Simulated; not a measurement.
# C3Mo2Ho2, PBE: a self-consistent calculation at fixed positions

Program: an electronic-structure code (development build), plane waves with its own PAW datasets. The cell is a slab in vacuum. It was generated, and needn't be a real material.

## Input

Lengths are in Å, energies in eV and positions fractional. Keys for the starting density, mixing and convergence are left out.

```yaml
crystal:
  lattice:
    - [5.647017, 0.0, 0.0]
    - [1.847034, -5.766624, 0.0]
    - [0.0, 0.0, 14.191881]
  atoms:
    - { symbol: C, position: [0.745613, 0.338846, 0.167394] }
    - { symbol: C, position: [0.321526, 0.481442, 0.079833] }
    - { symbol: C, position: [0.991911, 0.984541, 0.022155] }
    - { symbol: Mo, position: [0.65256, 0.30117, 0.03837] }
    - { symbol: Mo, position: [0.368665, 0.546085, 0.207642] }
    - { symbol: Ho, position: [0.830267, 0.731966, 0.097269] }
    - { symbol: Ho, position: [0.228396, 0.097446, 0.135949] }
kpoints:
  mp_grid: { grid: [4, 3, 1], shift: [0.0, 0.0, 0.0] }
magnetization:
  spin_polarized: false
scf:
  occupations: { method: fermi_dirac }
  lower_state_search: "off"
hamiltonian:
  pseudopotentials: { kind: paw }
  xc: pbe
basis:
  ecutwfc: 420
```

## Result

- Free energy: -33289.1884 eV per cell, -4755.5983 eV per atom (its zero depends on the PAW datasets)
- Energy extrapolated to zero smearing: -33288.4683 eV per cell
- Valence electrons: 82
- k-points at the start of the run: 7
- Spin: not polarised

Electrons near each atom are the smooth valence density's integral over a sphere (radii in Å: C 1.06, Mo 1.40, Ho 1.40). The spheres may overlap, only waves up to 11 Å⁻¹ are summed, and the values aren't ionic charges.

| Atom | Electrons |
|---|---|
| C 1 | 3.65 |
| C 2 | 3.90 |
| C 3 | 3.48 |
| Mo 4 | 12.94 |
| Mo 5 | 12.76 |
| Ho 6 | 18.97 |
| Ho 7 | 18.95 |

Long-wave Fourier components of the smooth valence density, as the integral over the cell of the density times exp(-iG·r), in electrons:

| h k l | d, Å | Re | Im |
|---|---|---|---|
| 0 0 1 | 14.192 | 56.3 | -49.2 |
| 0 0 2 | 7.096 | 7.89 | -56.1 |
| 0 1 0 | 5.767 | -3.74 | -3.24 |
| 1 0 0 | 5.378 | -1.15 | -0.61 |
| 0 1 1 | 5.342 | 1.29 | 1.07 |
| 0 1 -1 | 5.342 | 0.97 | -7.55 |
| 1 0 1 | 5.029 | -5.84 | 9.26 |
| 1 0 -1 | 5.029 | 10.8 | 4.28 |
| 0 0 3 | 4.731 | -18.7 | -30.3 |
| 1 1 0 | 4.715 | 3.18 | 1.75 |
| 0 1 2 | 4.475 | 5.90 | -4.44 |
| 0 1 -2 | 4.475 | 5.10 | -1.08 |
| 1 1 1 | 4.475 | -1.69 | 2.32 |
| 1 1 -1 | 4.475 | 1.62 | 1.96 |

This state isn't known to be the ground state. Spin polarisation was switched off, and a magnetic state may lie much lower.
